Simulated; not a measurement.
# Pb2O6Rb4, a composed functional: a self-consistent calculation at fixed positions

Program: an electronic-structure code (development build), plane waves with its own PAW datasets. The cell matches entry 1527545 of the Crystallography Open Database, at 0.980 times its volume per atom.

## Input

Lengths are in Å, energies in eV and positions fractional. Keys for the starting density, mixing and convergence are left out.

```yaml
crystal:
  lattice:
    - [5.38195928, 3.72138798, 0.0]
    - [5.38195928, -3.72138798, 0.0]
    - [0.0, 0.0, -5.96991276]
  atoms:
    - { symbol: Pb, position: [0.0924, 0.9076, 0.75] }
    - { symbol: Pb, position: [0.9076, 0.0924, 0.25] }
    - { symbol: O, position: [0.123, 0.123, 0.0] }
    - { symbol: O, position: [0.877, 0.877, 0.5] }
    - { symbol: O, position: [0.877, 0.877, 0.0] }
    - { symbol: O, position: [0.123, 0.123, 0.5] }
    - { symbol: O, position: [0.39, 0.61, 0.81] }
    - { symbol: O, position: [0.61, 0.39, 0.31] }
    - { symbol: Rb, position: [0.4818, 0.1938, 0.75] }
    - { symbol: Rb, position: [0.5182, 0.8062, 0.25] }
    - { symbol: Rb, position: [0.8062, 0.5182, 0.75] }
    - { symbol: Rb, position: [0.1938, 0.4818, 0.25] }
kpoints:
  mp_grid: { grid: [3, 3, 3], shift: [0.0, 0.0, 0.0] }
magnetization:
  spin_polarized: false
scf:
  occupations: { method: methfessel_paxton, width: 0.0387 }
  lower_state_search: "off"
hamiltonian:
  pseudopotentials: { kind: paw }
  xc: { exchange: r2scan, correlation: pbe }
basis:
  ecutwfc: 500
```

## Result

- Free energy: -40360.2206 eV per cell, -3363.3517 eV per atom (its zero depends on the PAW datasets)
- Energy extrapolated to zero smearing: -40360.2206 eV per cell
- Valence electrons: 100
- k-points at the start of the run: 8
- Spin: not polarised

Electrons near each atom are the smooth valence density's integral over a sphere (radii in Å: Pb 1.40, O 0.95, Rb 1.40). The spheres may overlap, only waves up to 11 Å⁻¹ are summed, and the values aren't ionic charges.

| Atom | Electrons |
|---|---|
| Pb 1 | 12.24 |
| Pb 2 | 12.24 |
| O 3 | 5.70 |
| O 4 | 5.70 |
| O 5 | 5.70 |
| O 6 | 5.70 |
| O 7 | 5.55 |
| O 8 | 5.55 |
| Rb 9 | 7.50 |
| Rb 10 | 7.50 |
| Rb 11 | 7.50 |
| Rb 12 | 7.50 |

Long-wave Fourier components of the smooth valence density, as the integral over the cell of the density times exp(-iG·r), in electrons:

| h k l | d, Å | Re | Im |
|---|---|---|---|
| 0 1 0 | 6.122 | 17.5 | 0.00 |
| 1 0 0 | 6.122 | 17.5 | 0.00 |
| 1 1 0 | 5.382 | 21.8 | 0.00 |
| 0 1 1 | 4.274 | -7.51 | 2.62 |
| 0 1 -1 | 4.274 | 7.51 | 2.62 |
| 1 0 1 | 4.274 | 7.51 | -2.62 |
| 1 0 -1 | 4.274 | -7.51 | -2.62 |
| 1 -1 0 | 3.721 | 24.6 | 0.00 |
| 1 2 0 | 3.232 | 3.99 | 0.00 |
| 2 1 0 | 3.232 | 3.99 | 0.00 |
| 1 -1 1 | 3.158 | 22.8 | 3.51 |
| 1 -1 -1 | 3.158 | -22.8 | 3.51 |
| 0 2 0 | 3.061 | 10.1 | 0.00 |
| 2 0 0 | 3.061 | 10.1 | 0.00 |

This state isn't known to be the ground state.
